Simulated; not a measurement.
# O12Ti4B4, PBE: a self-consistent calculation at fixed positions

Program: an electronic-structure code (development build), plane waves with its own PAW datasets. The cell matches entry 8103469 of the Crystallography Open Database, at 1.005 times its volume per atom.

## Input

Lengths are in Å, energies in eV and positions fractional. Keys for the starting density, mixing and convergence are left out.

```yaml
crystal:
  lattice:
    - [0.0, 2.70191188, 9.98233824]
    - [-2.33991883, -1.35094593, 9.98233824]
    - [2.33991883, -1.35094593, 9.98233824]
  atoms:
    - { symbol: O, position: [0.32663, 0.92337, 0.625] }
    - { symbol: O, position: [0.82663, 0.42337, 0.125] }
    - { symbol: O, position: [0.125, 0.82663, 0.42337] }
    - { symbol: O, position: [0.625, 0.32663, 0.92337] }
    - { symbol: O, position: [0.42337, 0.125, 0.82663] }
    - { symbol: O, position: [0.92337, 0.625, 0.32663] }
    - { symbol: O, position: [0.17337, 0.57663, 0.875] }
    - { symbol: O, position: [0.67337, 0.07663, 0.375] }
    - { symbol: O, position: [0.375, 0.67337, 0.07663] }
    - { symbol: O, position: [0.875, 0.17337, 0.57663] }
    - { symbol: O, position: [0.07663, 0.375, 0.67337] }
    - { symbol: O, position: [0.57663, 0.875, 0.17337] }
    - { symbol: Ti, position: [0.0, 0.0, 0.0] }
    - { symbol: Ti, position: [0.5, 0.5, 0.5] }
    - { symbol: Ti, position: [0.25, 0.25, 0.25] }
    - { symbol: Ti, position: [0.75, 0.75, 0.75] }
    - { symbol: B, position: [0.125, 0.125, 0.125] }
    - { symbol: B, position: [0.625, 0.625, 0.625] }
    - { symbol: B, position: [0.375, 0.375, 0.375] }
    - { symbol: B, position: [0.875, 0.875, 0.875] }
kpoints:
  mp_grid: { grid: [5, 5, 5], shift: [0.5, 0.5, 0.5] }
magnetization:
  spin_polarized: true
scf:
  occupations: { method: fermi_dirac }
hamiltonian:
  pseudopotentials: { kind: paw }
  xc: pbe
basis:
  ecutwfc: 420
```

## Result

- Free energy: -17453.6240 eV per cell, -872.6812 eV per atom (its zero depends on the PAW datasets)
- Energy extrapolated to zero smearing: -17453.4312 eV per cell
- Valence electrons: 132
- k-points at the start of the run: 19
- Spin: collinear
- Total spin moment of the cell: about 4.0 μB

Electrons near each atom are the smooth valence density's integral over a sphere (radii in Å: O 0.95, Ti 1.40, B 1.15). The spheres may overlap, only waves up to 11 Å⁻¹ are summed, and the values aren't ionic charges. The spin moments are the program's own, from other spheres that don't overlap.

| Atom | Electrons | Spin moment, μB |
|---|---|---|
| O 1 | 5.90 | -0.01 |
| O 2 | 5.90 | -0.01 |
| O 3 | 5.90 | -0.01 |
| O 4 | 5.90 | -0.01 |
| O 5 | 5.90 | -0.01 |
| O 6 | 5.90 | -0.01 |
| O 7 | 5.90 | -0.01 |
| O 8 | 5.90 | -0.01 |
| O 9 | 5.90 | -0.01 |
| O 10 | 5.90 | -0.01 |
| O 11 | 5.90 | -0.01 |
| O 12 | 5.90 | -0.01 |
| Ti 13 | 11.29 | 0.73 |
| Ti 14 | 11.29 | 0.73 |
| Ti 15 | 11.29 | 0.73 |
| Ti 16 | 11.29 | 0.73 |
| B 17 | 5.08 | 0.01 |
| B 18 | 5.08 | 0.01 |
| B 19 | 5.08 | 0.01 |
| B 20 | 5.08 | 0.01 |

Long-wave Fourier components of the smooth valence density, as its integral over the cell times exp(-iG·r), in electrons:

| h k l | d, Å | Re | Im |
|---|---|---|---|
| 1 2 1 | 3.564 | 18.7 | 0.00 |
| 2 1 1 | 3.564 | 18.7 | 0.00 |
| 1 1 2 | 3.564 | 18.7 | 0.00 |
| 3 3 2 | 2.750 | 37.8 | 0.00 |
| 2 3 3 | 2.750 | 37.8 | 0.00 |
| 3 2 3 | 2.750 | 37.8 | 0.00 |
| 4 4 4 | 2.496 | -25.8 | 0.00 |
| 0 1 -1 | 2.340 | 5.00 | 0.00 |
| 1 0 -1 | 2.340 | 5.00 | 0.00 |
| 1 -1 0 | 2.340 | 5.00 | 0.00 |
| 2 3 1 | 2.119 | 32.7 | 0.00 |
| 3 2 1 | 2.119 | -32.7 | 0.00 |
| 3 1 2 | 2.119 | 32.7 | 0.00 |
| 1 3 2 | 2.119 | -32.7 | 0.00 |

This state isn't known to be the ground state.
